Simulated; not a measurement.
# LiAuI6, a composed functional: a self-consistent calculation at fixed positions

Program: an electronic-structure code (development build), plane waves with its own PAW datasets. The cell is a known structure type with other elements put in, at an estimated volume. It was generated, and needn't be a real material.

## Input

Lengths are in Å, energies in eV and positions fractional. Keys for the starting density, mixing and convergence are left out.

```yaml
crystal:
  lattice:
    - [3.770523, 6.530732, 0.0]
    - [-3.770523, 6.530732, 0.0]
    - [0.0, -4.353821, 6.789101]
  atoms:
    - { symbol: Li, position: [0.5, 0.5, 0.5] }
    - { symbol: Au, position: [0.0, 0.0, 0.0] }
    - { symbol: I, position: [0.2352, 0.8902, 0.7615] }
    - { symbol: I, position: [0.6361, 0.2352, 0.7615] }
    - { symbol: I, position: [0.8902, 0.6361, 0.7615] }
    - { symbol: I, position: [0.7648, 0.1098, 0.2385] }
    - { symbol: I, position: [0.3639, 0.7648, 0.2385] }
    - { symbol: I, position: [0.1098, 0.3639, 0.2385] }
kpoints:
  mp_grid: { grid: [2, 2, 2], shift: [0, 0, 0] }
magnetization:
  spin_polarized: false
scf:
  occupations: { method: methfessel_paxton, width: 0.0161 }
hamiltonian:
  pseudopotentials: { kind: paw }
  xc: { exchange: pbesol, correlation: pbesol, exx: { coeff: 0.378 } }
basis:
  ecutwfc: 420
```

## Result

The hybrid ran on the mesh above. Its free energy and density were then corrected to a 3×3×3 mesh, by adding the change that a PBEsol run showed between the two meshes.

- Free energy: -58104.6242 eV per cell, -7263.0780 eV per atom (its zero depends on the PAW datasets)
- Valence electrons: 124
- k-points at the start of the run: 4
- Spin: not polarised

Electrons near each atom are the smooth valence density's integral over a sphere (radii in Å: Li 1.40, Au 1.40, I 1.40). The spheres may overlap, only waves up to 11 Å⁻¹ are summed, and the values aren't ionic charges.

| Atom | Electrons |
|---|---|
| Li 1 | 2.33 |
| Au 2 | 17.72 |
| I 3 | 15.00 |
| I 4 | 15.00 |
| I 5 | 15.00 |
| I 6 | 15.00 |
| I 7 | 15.00 |
| I 8 | 15.00 |

Long-wave Fourier components of the smooth valence density, as its integral over the cell times exp(-iG·r), in electrons:

| h k l | d, Å | Re | Im |
|---|---|---|---|
| 0 0 1 | 6.789 | 21.1 | 0.00 |
| 1 0 0 | 6.219 | 20.4 | 0.00 |
| 1 1 -1 | 6.219 | 20.4 | 0.00 |
| 0 1 0 | 6.219 | 20.4 | 0.00 |
| 1 0 -1 | 5.497 | 29.8 | 0.00 |
| 0 1 -1 | 5.497 | 29.8 | 0.00 |
| 1 1 0 | 5.497 | 29.8 | 0.00 |
| 1 1 -2 | 4.016 | 6.45 | 0.00 |
| 1 0 1 | 4.016 | 6.45 | 0.00 |
| 0 1 1 | 4.016 | 6.45 | 0.00 |
| 2 1 -1 | 3.771 | -17.8 | 0.00 |
| 1 -1 0 | 3.771 | -17.8 | 0.00 |
| 1 2 -1 | 3.771 | -17.8 | 0.00 |
| 1 0 -2 | 3.456 | 7.61 | 0.00 |

This state isn't known to be the ground state.
